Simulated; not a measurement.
# Cl6Ag2Re, PBE: a self-consistent calculation at fixed positions

Program: an electronic-structure code (development build), plane waves with its own PAW datasets. The cell is a crystal's, with a point defect. It was generated, and needn't be a real material.

## Input

Lengths are in Å, energies in eV and positions fractional. Keys for the starting density, mixing and convergence are left out.

```yaml
crystal:
  lattice:
    - [6.523374, -0.016749, -0.012803]
    - [-3.276192, 5.746434, 0.025038]
    - [-3.277385, 1.939319, 5.647595]
  atoms:
    - { symbol: Cl, position: [0.508147, 0.502815, 0.506662] }
    - { symbol: Ag, position: [0.763593, 0.235892, 0.297077] }
    - { symbol: Ag, position: [0.238268, 0.778961, 0.705178] }
    - { symbol: Cl, position: [0.380805, 0.270847, 0.256523] }
    - { symbol: Cl, position: [0.728498, 0.837089, 0.263438] }
    - { symbol: Cl, position: [0.158231, 0.623637, 0.259638] }
    - { symbol: Re, position: [0.628073, 0.730855, 0.741187] }
    - { symbol: Cl, position: [0.263471, 0.153406, 0.741488] }
    - { symbol: Cl, position: [0.85107, 0.364855, 0.746842] }
kpoints:
  mp_grid: { grid: [4, 4, 3], shift: [0.0, 0.0, 0.0] }
magnetization:
  spin_polarized: false
scf:
  occupations: { method: fermi_dirac }
  lower_state_search: "off"
hamiltonian:
  pseudopotentials: { kind: paw }
  xc: pbe
basis:
  ecutwfc: 420
```

## Result

- Free energy: -32518.3768 eV per cell, -3613.1530 eV per atom (its zero depends on the PAW datasets)
- Energy extrapolated to zero smearing: -32518.1998 eV per cell
- Valence electrons: 95
- k-points at the start of the run: 26
- Spin: not polarised

Electrons near each atom are the smooth valence density's integral over a sphere (radii in Å: Cl 1.28, Ag 1.40, Re 1.40). The spheres may overlap, only waves up to 11 Å⁻¹ are summed, and the values aren't ionic charges.

| Atom | Electrons |
|---|---|
| Cl 1 | 6.33 |
| Ag 2 | 17.86 |
| Ag 3 | 17.92 |
| Cl 4 | 6.19 |
| Cl 5 | 6.15 |
| Cl 6 | 6.13 |
| Re 7 | 13.16 |
| Cl 8 | 6.14 |
| Cl 9 | 6.13 |

Long-wave Fourier components of the smooth valence density, as its integral over the cell times exp(-iG·r), in electrons:

| h k l | d, Å | Re | Im |
|---|---|---|---|
| 0 0 1 | 5.635 | -17.2 | 6.78 |
| 0 1 0 | 5.423 | -4.80 | 6.11 |
| 1 -1 -1 | 5.398 | -1.77 | -5.47 |
| 1 0 0 | 5.366 | -10.2 | 4.75 |
| 0 1 1 | 4.762 | -26.3 | 0.39 |
| 1 0 -1 | 4.703 | -15.4 | 3.06 |
| 1 -1 0 | 4.702 | -15.0 | 2.68 |
| 1 -1 -2 | 3.402 | 20.5 | -0.91 |
| 0 1 -1 | 3.392 | 29.2 | -1.28 |
| 1 0 1 | 3.386 | 21.7 | -4.10 |
| 1 -2 -1 | 3.307 | 15.8 | 1.01 |
| 1 1 0 | 3.292 | 17.2 | -5.94 |
| 2 -1 -1 | 3.262 | 20.8 | 5.88 |
| 0 1 2 | 2.921 | 9.92 | -4.75 |

This state isn't known to be the ground state.
